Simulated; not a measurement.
# Se4K2Nb2, LDA with spin-orbit coupling: a self-consistent calculation at fixed positions

Program: an electronic-structure code (development build), plane waves with its own PAW datasets. The cell is a known structure type with other elements put in, at an estimated volume. It was generated, and needn't be a real material.

## Input

Lengths are in Å, energies in eV and positions fractional. Keys for the starting density, mixing and convergence are left out.

```yaml
crystal:
  lattice:
    - [1.749423, 3.030084, 0.0]
    - [-1.749423, 3.030084, 0.0]
    - [0.0, 0.0, 16.966]
  atoms:
    - { symbol: Se, position: [0.3333, 0.3334, 0.153] }
    - { symbol: Se, position: [0.6666, 0.6667, 0.653] }
    - { symbol: Se, position: [0.3333, 0.3334, 0.347] }
    - { symbol: Se, position: [0.6667, 0.6667, 0.847] }
    - { symbol: K, position: [0.0, 0.0, 0.0] }
    - { symbol: K, position: [0.0, 0.0, 0.5] }
    - { symbol: Nb, position: [0.0, 0.0, 0.25], spin: 1, spin_axis: [0.0, 0.0, 1.0] }
    - { symbol: Nb, position: [0.0, 0.0, 0.75], spin: 1, spin_axis: [0.0, 0.0, 1.0] }
kpoints:
  mp_grid: { grid: [6, 6, 1], shift: [0.0, 0.0, 0.0] }
magnetization:
  noncollinear: true
  spin_orbit: true
scf:
  occupations: { method: fermi_dirac }
hamiltonian:
  pseudopotentials: { kind: paw_fr }
  xc: lda
basis:
  ecutwfc: 420
```

## Result

- Free energy: -33421.8690 eV per cell, -4177.7336 eV per atom (its zero depends on the PAW datasets)
- Energy extrapolated to zero smearing: -33421.8620 eV per cell
- Valence electrons: 108
- k-points at the start of the run: 21
- Spin: spinor wavefunctions, with every site's spin moment under 0.01 μB

Electrons near each atom are the smooth valence density's integral over a sphere (radii in Å: Se 1.40, K 1.40, Nb 1.40). The spheres may overlap, only waves up to 11 Å⁻¹ are summed, and the values aren't ionic charges.

| Atom | Electrons |
|---|---|
| Se 1 | 15.20 |
| Se 2 | 15.20 |
| Se 3 | 15.20 |
| Se 4 | 15.20 |
| K 5 | 7.88 |
| K 6 | 7.88 |
| Nb 7 | 11.43 |
| Nb 8 | 11.43 |

Long-wave Fourier components of the smooth valence density, as its integral over the cell times exp(-iG·r), in electrons:

| h k l | d, Å | Re | Im |
|---|---|---|---|
| 0 0 2 | 8.483 | -28.4 | 0.00 |
| 0 0 4 | 4.242 | -8.97 | 0.00 |
| 0 1 0 | 3.030 | 1.90 | 0.01 |
| 1 0 0 | 3.030 | 1.90 | 0.00 |
| 1 1 0 | 3.030 | 1.90 | 0.00 |
| 0 1 1 | 2.983 | -30.8 | 0.01 |
| 0 1 -1 | 2.983 | 30.8 | -0.01 |
| 1 0 1 | 2.983 | -30.8 | 0.00 |
| 1 0 -1 | 2.983 | 30.8 | 0.01 |
| 1 1 1 | 2.983 | 30.8 | 0.00 |
| 1 1 -1 | 2.983 | -30.8 | 0.01 |
| 0 1 2 | 2.853 | 4.13 | 0.00 |
| 0 1 -2 | 2.853 | 4.13 | 0.00 |
| 1 0 2 | 2.853 | 4.12 | 0.01 |

This state isn't known to be the ground state.
